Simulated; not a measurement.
# SiCaN4Eu2, r2SCAN: a self-consistent calculation at fixed positions

Program: an electronic-structure code (development build), plane waves with its own PAW datasets. The cell is a known structure type with other elements put in, then strained and with its atoms displaced. It was generated, and needn't be a real material.

## Input

Lengths are in Å, energies in eV and positions fractional. Keys for the starting density, mixing and convergence are left out.

```yaml
crystal:
  lattice:
    - [-2.963948, 2.903461, 3.55944]
    - [2.969222, -2.92677, 3.581682]
    - [2.926001, 2.888823, -3.577578]
  atoms:
    - { symbol: Si, position: [0.005568, 0.009447, 0.014431] }
    - { symbol: Ca, position: [0.472045, 0.455999, 0.962759] }
    - { symbol: "N", position: [0.320416, 0.300548, 0.371674] }
    - { symbol: "N", position: [0.638841, 0.02334, 0.97238] }
    - { symbol: "N", position: [0.95028, 0.962573, 0.631085] }
    - { symbol: "N", position: [0.068731, 0.671097, 0.00032] }
    - { symbol: Eu, position: [0.750606, 0.254145, 0.514082] }
    - { symbol: Eu, position: [0.233934, 0.76938, 0.509568] }
kpoints:
  mp_grid: { grid: [4, 4, 5], shift: [0.5, 0.0, 0.5] }
magnetization:
  spin_polarized: false
scf:
  occupations: { method: cold, width: 0.0513 }
hamiltonian:
  pseudopotentials: { kind: paw }
  xc: r2scan
basis:
  ecutwfc: 500
```

## Result

- Free energy: -21554.7877 eV per cell, -2694.3485 eV per atom (its zero depends on the PAW datasets)
- Energy extrapolated to zero smearing: -21554.7877 eV per cell
- Valence electrons: 68
- k-points at the start of the run: 40
- Spin: not polarised

Electrons near each atom are the smooth valence density's integral over a sphere (radii in Å: Si 1.40, Ca 1.40, N 1.02, Eu 1.40). The spheres may overlap, only waves up to 11 Å⁻¹ are summed, and the values aren't ionic charges.

| Atom | Electrons |
|---|---|
| Si 1 | 4.67 |
| Ca 2 | 8.40 |
| N 3 | 5.02 |
| N 4 | 4.93 |
| N 5 | 4.99 |
| N 6 | 4.92 |
| Eu 7 | 15.02 |
| Eu 8 | 15.08 |

Long-wave Fourier components of the smooth valence density, as its integral over the cell times exp(-iG·r), in electrons:

| h k l | d, Å | Re | Im |
|---|---|---|---|
| 0 1 0 | 4.549 | 1.51 | -2.14 |
| 1 0 -1 | 4.543 | -1.99 | -0.22 |
| 0 1 -1 | 4.512 | -2.86 | 0.32 |
| 1 0 0 | 4.484 | -0.29 | -2.44 |
| 1 -1 0 | 4.159 | -13.3 | -3.54 |
| 0 0 1 | 4.105 | -12.8 | 4.04 |
| 1 1 -1 | 3.571 | -17.1 | 0.03 |
| 1 -1 -1 | 2.947 | 15.2 | 2.65 |
| 1 -1 1 | 2.896 | 13.6 | 1.47 |
| 0 2 -1 | 2.716 | 23.6 | -10.2 |
| 2 0 -1 | 2.702 | 23.1 | -8.36 |
| 1 1 -2 | 2.699 | 22.6 | 13.4 |
| 1 1 0 | 2.689 | 21.0 | 11.6 |
| 1 -2 0 | 2.480 | -6.71 | 8.24 |

This state isn't known to be the ground state.
